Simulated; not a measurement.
# NiHg, PBE: a self-consistent calculation at fixed positions

Program: an electronic-structure code (development build), plane waves with its own PAW datasets. The cell matches entry 7221171 of the Crystallography Open Database, at 1.024 times its volume per atom.

## Input

Lengths are in Å, energies in eV and positions fractional. Keys for the starting density, mixing and convergence are left out.

```yaml
crystal:
  lattice:
    - [3.009041, 0.0, 0.0]
    - [0.0, 3.009041, 0.0]
    - [0.0, 0.0, 3.165289]
  atoms:
    - { symbol: Ni, position: [0.5, 0.5, 0.5] }
    - { symbol: Hg, position: [0.0, 0.0, 0.0] }
kpoints:
  mp_grid: { grid: [6, 6, 6], shift: [0.0, 0.0, 0.0] }
magnetization:
  spin_polarized: false
scf:
  occupations: { method: fermi_dirac }
  lower_state_search: "off"
hamiltonian:
  pseudopotentials: { kind: paw }
  xc: pbe
basis:
  ecutwfc: 420
```

## Result

- Free energy: -19652.6829 eV per cell, -9826.3414 eV per atom (its zero depends on the PAW datasets)
- Energy extrapolated to zero smearing: -19652.6633 eV per cell
- Valence electrons: 38
- k-points at the start of the run: 40
- Spin: not polarised

Electrons near each atom are the smooth valence density's integral over a sphere (radii in Å: Ni 1.38, Hg 1.40). The spheres may overlap, only waves up to 11 Å⁻¹ are summed, and the values aren't ionic charges.

| Atom | Electrons |
|---|---|
| Ni 1 | 17.74 |
| Hg 2 | 18.92 |

Long-wave Fourier components of the smooth valence density, as its integral over the cell times exp(-iG·r), in electrons:

| h k l | d, Å | Re | Im |
|---|---|---|---|
| 0 0 1 | 3.165 | -0.97 | 0.00 |
| 0 1 0 | 3.009 | -1.15 | 0.00 |
| 1 0 0 | 3.009 | -1.15 | 0.00 |
| 0 1 1 | 2.181 | 20.0 | 0.00 |
| 0 1 -1 | 2.181 | 20.0 | 0.00 |
| 1 0 1 | 2.181 | 20.0 | 0.00 |
| 1 0 -1 | 2.181 | 20.0 | 0.00 |
| 1 1 0 | 2.128 | 19.5 | 0.00 |
| 1 -1 0 | 2.128 | 19.5 | 0.00 |
| 1 1 1 | 1.766 | -3.20 | 0.00 |
| 1 1 -1 | 1.766 | -3.20 | 0.00 |
| 1 -1 1 | 1.766 | -3.20 | 0.00 |
| 1 -1 -1 | 1.766 | -3.20 | 0.00 |
| 0 0 2 | 1.583 | 13.3 | 0.00 |

This state isn't known to be the ground state.
